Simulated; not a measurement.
# Ca5C6, PBE: a self-consistent calculation at fixed positions

Program: an electronic-structure code (development build), plane waves with its own PAW datasets. The system is an isolated atom, molecule or cluster in a periodic box.

## Input

Lengths are in Å, energies in eV and positions fractional. Keys for the starting density, mixing and convergence are left out.

```yaml
crystal:
  lattice:
    - [15.382359, 0.0, 0.0]
    - [0.0, 15.784677, 0.0]
    - [0.0, 0.0, 16.018295]
  atoms:
    - { symbol: Ca, position: [0.585077779, 0.545269532, 0.562678311] }
    - { symbol: C, position: [0.626284189, 0.645696124, 0.423737055] }
    - { symbol: Ca, position: [0.517648579, 0.580660413, 0.330528326] }
    - { symbol: C, position: [0.458782358, 0.664579772, 0.602987896] }
    - { symbol: Ca, position: [0.544910398, 0.335420228, 0.396531531] }
    - { symbol: C, position: [0.473341249, 0.49219281, 0.461266062] }
    - { symbol: C, position: [0.655807016, 0.399727736, 0.488829009] }
    - { symbol: C, position: [0.481699705, 0.423304939, 0.669471674] }
    - { symbol: C, position: [0.414755146, 0.461754026, 0.435569026] }
    - { symbol: Ca, position: [0.372384881, 0.371321926, 0.564001591] }
    - { symbol: Ca, position: [0.344192984, 0.616409448, 0.496171305] }
kpoints:
  mp_grid: { grid: [1, 1, 1], shift: [0.0, 0.0, 0.0] }
magnetization:
  spin_polarized: true
scf:
  occupations: { method: gaussian, width: 0.0516 }
hamiltonian:
  pseudopotentials: { kind: paw }
  xc: pbe
total_charge: -1
basis:
  ecutwfc: 420
```

## Result

- Free energy: -10565.3196 eV per cell, -960.4836 eV per atom (its zero depends on the PAW datasets)
- Energy extrapolated to zero smearing: -10565.3156 eV per cell
- Valence electrons: 75
- k-points at the start of the run: 1
- Spin: collinear
- Total spin moment of the cell: about 0.9 μB

Electrons near each atom are the smooth valence density's integral over a sphere (radii in Å: Ca 1.40, C 1.06). The spheres may overlap, only waves up to 11 Å⁻¹ are summed, and the values aren't ionic charges. The spin moments are the program's own, from other spheres that don't overlap.

| Atom | Electrons | Spin moment, μB |
|---|---|---|
| Ca 1 | 8.36 | 0.01 |
| C 2 | 3.15 | 1.57 |
| Ca 3 | 8.37 | 0.07 |
| C 4 | 3.14 | -1.43 |
| Ca 5 | 8.36 | -0.04 |
| C 6 | 4.67 | 0.00 |
| C 7 | 3.16 | -1.33 |
| C 8 | 3.13 | 1.66 |
| C 9 | 4.62 | 0.00 |
| Ca 10 | 8.35 | 0.05 |
| Ca 11 | 8.33 | -0.03 |

Long-wave Fourier components of the smooth valence density, as its integral over the cell times exp(-iG·r), in electrons:

| h k l | d, Å | Re | Im |
|---|---|---|---|
| 0 0 1 | 16.018 | -60.4 | -5.73 |
| 0 1 0 | 15.785 | -55.9 | -0.12 |
| 1 0 0 | 15.382 | -59.8 | -4.16 |
| 0 1 1 | 11.243 | 46.3 | 4.23 |
| 0 1 -1 | 11.243 | 43.6 | -3.29 |
| 1 0 1 | 11.095 | 51.6 | 10.3 |
| 1 0 -1 | 11.095 | 42.1 | -1.33 |
| 1 1 0 | 11.017 | 45.5 | 3.37 |
| 1 -1 0 | 11.017 | 44.2 | 2.02 |
| 1 1 1 | 9.077 | -38.9 | -9.70 |
| 1 1 -1 | 9.077 | -33.4 | 1.72 |
| 1 -1 1 | 9.077 | -35.8 | -4.03 |
| 1 -1 -1 | 9.077 | -32.2 | 0.27 |
| 0 0 2 | 8.009 | 29.9 | 5.20 |

This state isn't known to be the ground state.
